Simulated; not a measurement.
# SrSnHGaScInAg2, a composed functional: a self-consistent calculation at fixed positions

Program: an electronic-structure code (development build), plane waves with its own PAW datasets. The cell is a stack of two films. It was generated, and needn't be a real material.

## Input

Lengths are in Å, energies in eV and positions fractional. Keys for the starting density, mixing and convergence are left out.

```yaml
crystal:
  lattice:
    - [4.751277, -0.024783, -0.019358]
    - [2.397099, -4.114134, 0.004175]
    - [-0.042076, -0.034772, 10.283254]
  atoms:
    - { symbol: Sr, position: [0.437207, 0.941365, 0.37612] }
    - { symbol: Sn, position: [0.098106, 0.608641, 0.111269] }
    - { symbol: H, position: [0.761834, 0.285912, 0.344528] }
    - { symbol: Ga, position: [0.76409, 0.287675, 0.183048] }
    - { symbol: Sc, position: [0.218031, 0.136562, 0.903303] }
    - { symbol: In, position: [0.551708, 0.459428, 0.698062] }
    - { symbol: Ag, position: [0.880042, 0.805149, 0.801018] }
    - { symbol: Ag, position: [0.221037, 0.132682, 0.595669] }
kpoints:
  mp_grid: { grid: [5, 5, 2], shift: [0.5, 0.0, 0.0] }
magnetization:
  spin_polarized: false
scf:
  occupations: { method: cold, width: 0.175 }
  lower_state_search: "off"
hamiltonian:
  pseudopotentials: { kind: paw }
  xc: { exchange: pbe, correlation: lda }
basis:
  ecutwfc: 420
```

## Result

- Free energy: -36602.0080 eV per cell, -4575.2510 eV per atom (its zero depends on the PAW datasets)
- Energy extrapolated to zero smearing: -36602.0069 eV per cell
- Valence electrons: 100
- k-points at the start of the run: 26
- Spin: not polarised

Electrons near each atom are the smooth valence density's integral over a sphere (radii in Å: Sr 1.40, Sn 1.40, H 0.66, Ga 1.40, Sc 1.40, In 1.40, Ag 1.40). The spheres may overlap, only waves up to 11 Å⁻¹ are summed, and the values aren't ionic charges.

| Atom | Electrons |
|---|---|
| Sr 1 | 8.12 |
| Sn 2 | 12.30 |
| H 3 | 0.69 |
| Ga 4 | 12.09 |
| Sc 5 | 9.38 |
| In 6 | 11.47 |
| Ag 7 | 18.12 |
| Ag 8 | 18.15 |

Long-wave Fourier components of the smooth valence density, as its integral over the cell times exp(-iG·r), in electrons:

| h k l | d, Å | Re | Im |
|---|---|---|---|
| 0 0 1 | 10.283 | 3.42 | 18.1 |
| 0 0 2 | 5.141 | -18.4 | -15.3 |
| 1 1 0 | 4.130 | -6.95 | -2.98 |
| 0 1 0 | 4.101 | 6.32 | -7.65 |
| 1 0 0 | 4.093 | 9.97 | -6.09 |
| 1 1 -1 | 3.837 | 5.47 | 27.6 |
| 1 1 1 | 3.828 | 1.17 | 8.84 |
| 0 1 1 | 3.819 | -16.2 | 17.2 |
| 1 0 -1 | 3.816 | 10.7 | 6.96 |
| 0 1 -1 | 3.801 | -4.54 | 0.85 |
| 1 0 1 | 3.789 | 20.3 | 11.1 |
| 0 0 3 | 3.428 | -12.5 | -1.14 |
| 1 1 -2 | 3.226 | -10.3 | 0.17 |
| 1 0 -2 | 3.219 | 6.93 | -21.1 |

This state isn't known to be the ground state.
